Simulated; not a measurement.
# O6ZnV2, r2SCAN +U: a self-consistent calculation at fixed positions

Program: an electronic-structure code (development build), plane waves with its own PAW datasets. The cell matches entry 1534159 of the Crystallography Open Database, at 1.016 times its volume per atom.

## Input

Lengths are in Å, energies in eV and positions fractional. Keys for the starting density, mixing and convergence are left out.

```yaml
crystal:
  lattice:
    - [4.64614753, 1.77259426, 0.0]
    - [4.64614753, -1.77259426, 0.0]
    - [2.42786093, 0.0, -6.14773495]
  atoms:
    - { symbol: O, position: [0.995, 0.945, 0.716] }
    - { symbol: O, position: [0.055, 0.005, 0.284] }
    - { symbol: O, position: [0.703, 0.681, 0.432] }
    - { symbol: O, position: [0.319, 0.297, 0.568] }
    - { symbol: O, position: [0.703, 0.601, 0.891] }
    - { symbol: O, position: [0.399, 0.297, 0.109] }
    - { symbol: Zn, position: [0.0, 0.0, 0.0] }
    - { symbol: V, position: [0.826, 0.792, 0.653] }
    - { symbol: V, position: [0.208, 0.174, 0.347] }
kpoints:
  mp_grid: { grid: [6, 6, 3], shift: [0.0, 0.0, 0.0] }
magnetization:
  spin_polarized: true
scf:
  occupations: { method: fermi_dirac }
hamiltonian:
  pseudopotentials: { kind: paw }
  xc: r2scan
  hubbard:
    projectors: all-electron-ortho-atomic
    sites: [{ species: V, l: d, u_eff: 4.75 }]
basis:
  ecutwfc: 500
```

## Result

- Free energy: -12566.3113 eV per cell, -1396.2568 eV per atom (its zero depends on the PAW datasets)
- Energy extrapolated to zero smearing: -12566.3113 eV per cell
- Valence electrons: 74
- k-points at the start of the run: 34
- Spin: collinear, with every site's spin moment under 0.01 μB

Electrons near each atom are the smooth valence density's integral over a sphere (radii in Å: O 0.95, Zn 1.40, V 1.40). The spheres may overlap, only waves up to 11 Å⁻¹ are summed, and the values aren't ionic charges.

| Atom | Electrons |
|---|---|
| O 1 | 5.75 |
| O 2 | 5.75 |
| O 3 | 5.82 |
| O 4 | 5.82 |
| O 5 | 5.71 |
| O 6 | 5.71 |
| Zn 7 | 11.39 |
| V 8 | 14.01 |
| V 9 | 14.01 |

Long-wave Fourier components of the smooth valence density, as the integral over the cell of the density times exp(-iG·r), in electrons:

| h k l | d, Å | Re | Im |
|---|---|---|---|
| 0 0 1 | 6.148 | -6.03 | 0.00 |
| 1 1 1 | 4.370 | 9.03 | 0.00 |
| 1 1 0 | 4.321 | -6.38 | 0.00 |
| 1 0 0 | 3.280 | 15.4 | -0.15 |
| 0 1 0 | 3.280 | 15.4 | 0.15 |
| 1 1 2 | 3.100 | 24.7 | 0.00 |
| 1 0 1 | 3.078 | -12.7 | 4.60 |
| 0 1 1 | 3.078 | -12.7 | -4.60 |
| 0 0 2 | 3.074 | 2.23 | 0.00 |
| 1 1 -1 | 3.048 | 26.7 | 0.00 |
| 1 0 -1 | 2.740 | 16.3 | -1.06 |
| 0 1 -1 | 2.740 | 16.3 | 1.06 |
| 0 1 2 | 2.417 | -2.24 | -2.55 |
| 1 0 2 | 2.417 | -2.24 | 2.55 |

This state isn't known to be the ground state.
